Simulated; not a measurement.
# SnCoS4Cu2, a composed functional +U: a self-consistent calculation at fixed positions

Program: an electronic-structure code (development build), plane waves with its own PAW datasets. The cell is strained, with displaced atoms. It was generated, and needn't be a real material.

## Input

Lengths are in Å, energies in eV and positions fractional. Keys for the starting density, mixing and convergence are left out.

```yaml
crystal:
  lattice:
    - [0.140248, 5.389016, 0.032308]
    - [5.199056, 0.140248, -0.04772]
    - [2.717362, 2.732331, -5.295128]
  atoms:
    - { symbol: Sn, position: [0.507358, 0.544343, 0.944533] }
    - { symbol: Co, position: [0.00795, 0.033918, 0.966614] }
    - { symbol: S, position: [0.376392, 0.318224, 0.760608] }
    - { symbol: S, position: [0.649078, 0.083481, 0.265958] }
    - { symbol: S, position: [0.8767, 0.940061, 0.684357] }
    - { symbol: S, position: [0.134999, 0.645251, 0.24132] }
    - { symbol: Cu, position: [0.754045, 0.206234, 0.478726] }
    - { symbol: Cu, position: [0.292834, 0.784943, 0.511821] }
kpoints:
  mp_grid: { grid: [4, 4, 4], shift: [0.0, 0.5, 0.5] }
magnetization:
  spin_polarized: false
scf:
  occupations: { method: fermi_dirac, width: 0.0434 }
  lower_state_search: "off"
hamiltonian:
  pseudopotentials: { kind: paw }
  xc: { exchange: slater, correlation: pbe }
  hubbard:
    projectors: all-electron-ortho-atomic
    sites:
      - { species: Co, l: d, u_eff: 3.67 }
      - { species: Cu, l: d, u_eff: 1.54 }
basis:
  ecutwfc: 420
```

## Result

- Free energy: -27311.9710 eV per cell, -3413.9964 eV per atom (its zero depends on the PAW datasets)
- Energy extrapolated to zero smearing: -27311.9525 eV per cell
- Valence electrons: 93
- k-points at the start of the run: 32
- Spin: not polarised

Electrons near each atom are the smooth valence density's integral over a sphere (radii in Å: Sn 1.40, Co 1.39, S 1.32, Cu 1.40). The spheres may overlap, only waves up to 11 Å⁻¹ are summed, and the values aren't ionic charges.

| Atom | Electrons |
|---|---|
| Sn 1 | 12.45 |
| Co 2 | 16.94 |
| S 3 | 5.56 |
| S 4 | 5.68 |
| S 5 | 6.09 |
| S 6 | 5.26 |
| Cu 7 | 19.69 |
| Cu 8 | 18.83 |

Eigenvalues of the Hubbard occupation matrices (for one spin):

- Co 2 3d: 0.44 0.76 0.86 0.95 0.97
- Cu 7 3d: 0.95 0.95 0.97 0.98 0.99
- Cu 8 3d: 0.95 0.96 0.97 0.99 0.99

Long-wave Fourier components of the smooth valence density, as its integral over the cell times exp(-iG·r), in electrons:

| h k l | d, Å | Re | Im |
|---|---|---|---|
| 0 0 1 | 5.286 | -10.4 | 5.60 |
| 1 0 0 | 4.822 | 0.30 | 0.56 |
| 1 0 1 | 4.772 | 11.4 | -4.21 |
| 0 1 1 | 4.696 | -6.01 | -1.18 |
| 0 1 0 | 4.627 | 15.7 | -0.99 |
| 1 1 1 | 3.841 | -4.67 | 0.60 |
| 1 -1 0 | 3.642 | -8.21 | 11.0 |
| 1 1 2 | 3.114 | 46.2 | -7.09 |
| 1 1 0 | 3.100 | 47.8 | 1.09 |
| 1 -1 -1 | 3.030 | 46.9 | -17.5 |
| 1 -1 1 | 2.969 | 47.1 | 13.4 |
| 1 0 -1 | 2.966 | 4.45 | -1.06 |
| 0 1 2 | 2.942 | 17.8 | 0.04 |
| 1 0 2 | 2.931 | -2.64 | -1.15 |

This state isn't known to be the ground state.
